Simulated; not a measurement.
# Sn6Ta3, r2SCAN: a self-consistent calculation at fixed positions

Program: an electronic-structure code (development build), plane waves with its own PAW datasets. The cell is disordered. It was generated, and needn't be a real material.

## Input

Lengths are in Å, energies in eV and positions fractional. Keys for the starting density, mixing and convergence are left out.

```yaml
crystal:
  lattice:
    - [5.024313, 0.181972, 1.365977]
    - [0.73895, 5.581234, 0.952746]
    - [0.260707, 0.853863, 6.99334]
  atoms:
    - { symbol: Sn, position: [0.671287, 0.581917, 0.22979] }
    - { symbol: Sn, position: [0.398409, 0.203215, 0.602196] }
    - { symbol: Sn, position: [0.818854, 0.934712, 0.83785] }
    - { symbol: Sn, position: [0.252051, 0.363142, 0.261642] }
    - { symbol: Sn, position: [0.739539, 0.109575, 0.167645] }
    - { symbol: Sn, position: [0.369031, 0.780104, 0.537606] }
    - { symbol: Ta, position: [0.264472, 0.867791, 0.018361] }
    - { symbol: Ta, position: [0.824333, 0.431997, 0.604684] }
    - { symbol: Ta, position: [0.106121, 0.455049, 0.903328] }
kpoints:
  mp_grid: { grid: [4, 4, 3], shift: [0.5, 0.5, 0.0] }
magnetization:
  spin_polarized: false
scf:
  occupations: { method: cold, width: 0.0592 }
  lower_state_search: "off"
hamiltonian:
  pseudopotentials: { kind: paw }
  xc: r2scan
basis:
  ecutwfc: 500
```

## Result

- Free energy: -66055.8607 eV per cell, -7339.5401 eV per atom (its zero depends on the PAW datasets)
- Energy extrapolated to zero smearing: -66055.8619 eV per cell
- Valence electrons: 123
- k-points at the start of the run: 24
- Spin: not polarised

Electrons near each atom are the smooth valence density's integral over a sphere (radii in Å: Sn 1.40, Ta 1.40). The spheres may overlap, only waves up to 11 Å⁻¹ are summed, and the values aren't ionic charges.

| Atom | Electrons |
|---|---|
| Sn 1 | 12.69 |
| Sn 2 | 12.70 |
| Sn 3 | 12.57 |
| Sn 4 | 12.72 |
| Sn 5 | 12.57 |
| Sn 6 | 12.52 |
| Ta 7 | 11.11 |
| Ta 8 | 11.16 |
| Ta 9 | 11.27 |

Long-wave Fourier components of the smooth valence density, as its integral over the cell times exp(-iG·r), in electrons:

| h k l | d, Å | Re | Im |
|---|---|---|---|
| 0 0 1 | 6.522 | 2.79 | -2.43 |
| 0 1 0 | 5.423 | -4.98 | -5.08 |
| 1 0 0 | 4.930 | -6.60 | -2.05 |
| 0 1 1 | 4.782 | 5.87 | 14.9 |
| 1 0 1 | 4.534 | 19.7 | 14.0 |
| 1 1 1 | 4.105 | -0.17 | 7.82 |
| 1 1 0 | 3.903 | -6.17 | 0.98 |
| 0 1 -1 | 3.745 | 12.3 | -2.89 |
| 1 0 -1 | 3.521 | 12.6 | -3.56 |
| 1 -1 0 | 3.437 | -5.78 | 6.85 |
| 0 0 2 | 3.261 | -3.84 | -14.8 |
| 1 1 2 | 3.162 | -4.40 | -22.9 |
| 0 1 2 | 3.155 | -1.03 | 10.4 |
| 1 0 2 | 3.114 | 1.84 | -4.07 |

This state isn't known to be the ground state.
